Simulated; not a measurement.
# Sc2Cd6, a composed functional: a self-consistent calculation at fixed positions

Program: an electronic-structure code (development build), plane waves with its own PAW datasets. The cell is strained, with displaced atoms. It was generated, and needn't be a real material.

## Input

Lengths are in Å, energies in eV and positions fractional. Keys for the starting density, mixing and convergence are left out.

```yaml
crystal:
  lattice:
    - [3.175683, 5.414014, 0.134169]
    - [-3.210212, 5.43395, 0.058902]
    - [0.057705, 0.08546, 4.6731]
  atoms:
    - { symbol: Sc, position: [0.32545, 0.327663, 0.233033] }
    - { symbol: Sc, position: [0.66114, 0.676497, 0.724991] }
    - { symbol: Cd, position: [0.826748, 0.850185, 0.261549] }
    - { symbol: Cd, position: [0.182519, 0.651703, 0.750154] }
    - { symbol: Cd, position: [0.338529, 0.820663, 0.263032] }
    - { symbol: Cd, position: [0.165007, 0.16451, 0.719485] }
    - { symbol: Cd, position: [0.844934, 0.320808, 0.239151] }
    - { symbol: Cd, position: [0.654599, 0.16177, 0.749555] }
kpoints:
  mp_grid: { grid: [4, 3, 4], shift: [0.0, 0.5, 0.5] }
magnetization:
  spin_polarized: false
scf:
  occupations: { method: gaussian, width: 0.0715 }
  lower_state_search: "off"
hamiltonian:
  pseudopotentials: { kind: paw }
  xc: { exchange: r2scan, correlation: pbe }
basis:
  ecutwfc: 500
```

## Result

- Free energy: -53889.2574 eV per cell, -6736.1572 eV per atom (its zero depends on the PAW datasets)
- Energy extrapolated to zero smearing: -53889.2493 eV per cell
- Valence electrons: 142
- k-points at the start of the run: 24
- Spin: not polarised

Electrons near each atom are the smooth valence density's integral over a sphere (radii in Å: Sc 1.40, Cd 1.40). The spheres may overlap, only waves up to 11 Å⁻¹ are summed, and the values aren't ionic charges.

| Atom | Electrons |
|---|---|
| Sc 1 | 9.49 |
| Sc 2 | 9.46 |
| Cd 3 | 18.87 |
| Cd 4 | 18.87 |
| Cd 5 | 18.88 |
| Cd 6 | 18.88 |
| Cd 7 | 18.85 |
| Cd 8 | 18.88 |

Long-wave Fourier components of the smooth valence density, as its integral over the cell times exp(-iG·r), in electrons:

| h k l | d, Å | Re | Im |
|---|---|---|---|
| 0 1 0 | 5.518 | 10.1 | -1.39 |
| 1 0 0 | 5.485 | 6.05 | -1.83 |
| 1 1 0 | 5.421 | 8.19 | 1.32 |
| 0 0 1 | 4.670 | -5.09 | -0.24 |
| 1 0 1 | 3.627 | 14.1 | -1.08 |
| 1 1 1 | 3.603 | -12.0 | 1.25 |
| 0 1 -1 | 3.569 | -15.5 | -0.28 |
| 0 1 1 | 3.560 | 9.56 | -3.94 |
| 1 0 -1 | 3.489 | -14.8 | 4.36 |
| 1 1 -1 | 3.477 | 15.6 | 5.20 |
| 1 -1 0 | 3.192 | -14.6 | 8.52 |
| 1 2 0 | 3.155 | -14.9 | 3.31 |
| 2 1 0 | 3.136 | -14.8 | -4.34 |
| 0 2 0 | 2.759 | -42.4 | -2.54 |

This state isn't known to be the ground state.
